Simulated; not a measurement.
# Cu2Si2La2, PBE: a self-consistent calculation at fixed positions

Program: an electronic-structure code (development build), plane waves with its own PAW datasets. The cell is a known structure type with other elements put in, then strained and with its atoms displaced. It was generated, and needn't be a real material.

## Input

Lengths are in Å, energies in eV and positions fractional. Keys for the starting density, mixing and convergence are left out.

```yaml
crystal:
  lattice:
    - [4.152259, 0.028231, -0.072805]
    - [-2.051681, 3.632613, 0.042462]
    - [-0.133414, 0.012821, 7.49517]
  atoms:
    - { symbol: Cu, position: [0.303139, 0.739584, 0.228566] }
    - { symbol: Cu, position: [0.665063, 0.325936, 0.748431] }
    - { symbol: Si, position: [0.351592, 0.699677, 0.747961] }
    - { symbol: Si, position: [0.711462, 0.344484, 0.218367] }
    - { symbol: La, position: [0.988767, 0.049403, 0.006829] }
    - { symbol: La, position: [0.899076, 0.926508, 0.493067] }
kpoints:
  mp_grid: { grid: [5, 5, 3], shift: [0.5, 0.5, 0.0] }
magnetization:
  spin_polarized: false
scf:
  occupations: { method: fermi_dirac }
  lower_state_search: "off"
hamiltonian:
  pseudopotentials: { kind: paw }
  xc: pbe
basis:
  ecutwfc: 420
```

## Result

- Free energy: -27023.7786 eV per cell, -4503.9631 eV per atom (its zero depends on the PAW datasets)
- Energy extrapolated to zero smearing: -27023.7419 eV per cell
- Valence electrons: 68
- k-points at the start of the run: 38
- Spin: not polarised

Electrons near each atom are the smooth valence density's integral over a sphere (radii in Å: Cu 1.40, Si 1.40, La 1.40). The spheres may overlap, only waves up to 11 Å⁻¹ are summed, and the values aren't ionic charges.

| Atom | Electrons |
|---|---|
| Cu 1 | 18.97 |
| Cu 2 | 18.82 |
| Si 3 | 3.58 |
| Si 4 | 3.77 |
| La 5 | 8.43 |
| La 6 | 8.35 |

Long-wave Fourier components of the smooth valence density, as the integral over the cell of the density times exp(-iG·r), in electrons:

| h k l | d, Å | Re | Im |
|---|---|---|---|
| 0 0 1 | 7.492 | 2.91 | -0.56 |
| 0 0 2 | 3.746 | -23.6 | -5.35 |
| 0 1 0 | 3.647 | 0.17 | 2.70 |
| 1 0 0 | 3.628 | -4.96 | 2.59 |
| 1 -1 0 | 3.586 | -14.8 | -4.16 |
| 1 0 -1 | 3.303 | 24.9 | -0.47 |
| 0 1 1 | 3.284 | 25.9 | -7.60 |
| 1 -1 -1 | 3.276 | -18.7 | -3.90 |
| 0 1 -1 | 3.274 | -25.8 | 4.40 |
| 1 0 1 | 3.229 | -24.2 | -7.73 |
| 1 -1 1 | 3.195 | 14.3 | 7.02 |
| 1 0 -2 | 2.645 | 20.5 | 1.23 |
| 1 -1 -2 | 2.633 | 25.0 | 4.27 |
| 0 1 2 | 2.618 | 16.2 | -0.22 |

This state isn't known to be the ground state.
